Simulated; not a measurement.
# NiCr2S4, r2SCAN: a self-consistent calculation at fixed positions

Program: an electronic-structure code (development build), plane waves with its own PAW datasets. The cell is disordered. It was generated, and needn't be a real material.

## Input

Lengths are in Å, energies in eV and positions fractional. Keys for the starting density, mixing and convergence are left out.

```yaml
crystal:
  lattice:
    - [5.516381, -0.633041, 1.097911]
    - [-0.392745, 4.677388, 1.215018]
    - [-0.165691, 0.48943, 4.88212]
  atoms:
    - { symbol: Ni, position: [0.766838, 0.126322, 0.452638] }
    - { symbol: Cr, position: [0.045307, 0.232201, 0.895357] }
    - { symbol: Cr, position: [0.207916, 0.942567, 0.447851] }
    - { symbol: S, position: [0.391626, 0.486576, 0.406377] }
    - { symbol: S, position: [0.682697, 0.491079, 0.710842] }
    - { symbol: S, position: [0.827049, 0.6604, 0.07491] }
    - { symbol: S, position: [0.436355, 0.791968, 0.896407] }
kpoints:
  mp_grid: { grid: [4, 4, 4], shift: [0.0, 0.5, 0.5] }
magnetization:
  spin_polarized: false
scf:
  occupations: { method: fermi_dirac, width: 0.0133 }
  lower_state_search: "off"
hamiltonian:
  pseudopotentials: { kind: paw }
  xc: r2scan
basis:
  ecutwfc: 500
```

## Result

- Free energy: -16225.8532 eV per cell, -2317.9790 eV per atom (its zero depends on the PAW datasets)
- Energy extrapolated to zero smearing: -16225.8509 eV per cell
- Valence electrons: 70
- k-points at the start of the run: 32
- Spin: not polarised

Electrons near each atom are the smooth valence density's integral over a sphere (radii in Å: Ni 1.38, Cr 1.40, S 1.32). The spheres may overlap, only waves up to 11 Å⁻¹ are summed, and the values aren't ionic charges.

| Atom | Electrons |
|---|---|
| Ni 1 | 17.27 |
| Cr 2 | 12.83 |
| Cr 3 | 12.82 |
| S 4 | 5.32 |
| S 5 | 5.27 |
| S 6 | 5.22 |
| S 7 | 5.25 |

Long-wave Fourier components of the smooth valence density, as the integral over the cell of the density times exp(-iG·r), in electrons:

| h k l | d, Å | Re | Im |
|---|---|---|---|
| 1 0 0 | 5.478 | 8.97 | 4.76 |
| 0 0 1 | 4.498 | -14.2 | 1.01 |
| 0 1 0 | 4.449 | 13.7 | -11.7 |
| 0 1 1 | 4.005 | -11.9 | -1.53 |
| 1 0 1 | 3.906 | 6.26 | -1.87 |
| 1 -1 0 | 3.863 | -2.59 | 9.26 |
| 1 1 1 | 3.240 | -10.4 | -16.3 |
| 1 -1 -1 | 3.227 | 14.4 | 1.62 |
| 1 0 -1 | 3.163 | 3.54 | -6.64 |
| 1 1 0 | 3.152 | 15.8 | -12.1 |
| 2 0 0 | 2.739 | -13.5 | -2.52 |
| 1 -1 1 | 2.703 | 5.52 | 7.13 |
| 0 1 -1 | 2.696 | -16.8 | 7.11 |
| 2 0 1 | 2.597 | 28.8 | 9.13 |

This state isn't known to be the ground state. Spin polarisation was switched off, and a magnetic state may lie much lower.
